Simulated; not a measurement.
# Se2Au3H, r2SCANh: a self-consistent calculation at fixed positions

Program: an electronic-structure code (development build), plane waves with its own PAW datasets. The cell is a known structure type with other elements put in, at an estimated volume. It was generated, and needn't be a real material.

## Input

Lengths are in Å, energies in eV and positions fractional. Keys for the starting density, mixing and convergence are left out.

```yaml
crystal:
  lattice:
    - [5.768463, 0.0, 0.0]
    - [-2.884232, 4.995637, 0.0]
    - [0.0, 0.0, 4.732525]
  atoms:
    - { symbol: Se, position: [0.6667, 0.3333, 0.293] }
    - { symbol: Se, position: [0.3333, 0.6667, 0.707] }
    - { symbol: Au, position: [0.5, 0.0, 0.0] }
    - { symbol: Au, position: [0.0, 0.5, 0.0] }
    - { symbol: Au, position: [0.5, 0.5, 0.0] }
    - { symbol: H, position: [0.0, 0.0, 0.5] }
kpoints:
  mp_grid: { grid: [2, 2, 2], shift: [0, 0, 0] }
magnetization:
  spin_polarized: false
scf:
  occupations: { method: fermi_dirac }
hamiltonian:
  pseudopotentials: { kind: paw }
  xc: r2scanh
basis:
  ecutwfc: 500
```

## Result

The hybrid ran on the mesh above. Its free energy and density were then corrected to a 4×4×4 mesh, by adding the change that an r2SCAN run showed between the two meshes.

- Free energy: -50450.9622 eV per cell, -8408.4937 eV per atom (its zero depends on the PAW datasets)
- Valence electrons: 90
- k-points at the start of the run: 6
- Spin: not polarised

Electrons near each atom are the smooth valence density's integral over a sphere (radii in Å: Se 1.40, Au 1.40, H 0.66). The spheres may overlap, only waves up to 11 Å⁻¹ are summed, and the values aren't ionic charges.

| Atom | Electrons |
|---|---|
| Se 1 | 16.16 |
| Se 2 | 16.16 |
| Au 3 | 18.37 |
| Au 4 | 18.37 |
| Au 5 | 18.37 |
| H 6 | 0.45 |

Long-wave Fourier components of the smooth valence density, as its integral over the cell times exp(-iG·r), in electrons:

| h k l | d, Å | Re | Im |
|---|---|---|---|
| 0 1 0 | 4.996 | -28.5 | 0.00 |
| 1 0 0 | 4.996 | -28.5 | 0.00 |
| 1 -1 0 | 4.996 | -28.5 | 0.00 |
| 0 0 1 | 4.732 | 38.1 | 0.00 |
| 0 1 1 | 3.436 | -30.1 | 0.00 |
| 0 1 -1 | 3.436 | 9.06 | 0.00 |
| 1 0 1 | 3.436 | 9.06 | 0.00 |
| 1 0 -1 | 3.436 | -30.1 | 0.00 |
| 1 -1 1 | 3.436 | -30.1 | 0.00 |
| 1 -1 -1 | 3.436 | 9.06 | 0.00 |
| 1 1 0 | 2.884 | 10.5 | 0.00 |
| 1 -2 0 | 2.884 | 10.5 | 0.00 |
| 2 -1 0 | 2.884 | 10.5 | 0.00 |
| 0 2 0 | 2.498 | 20.1 | 0.00 |

This state isn't known to be the ground state.
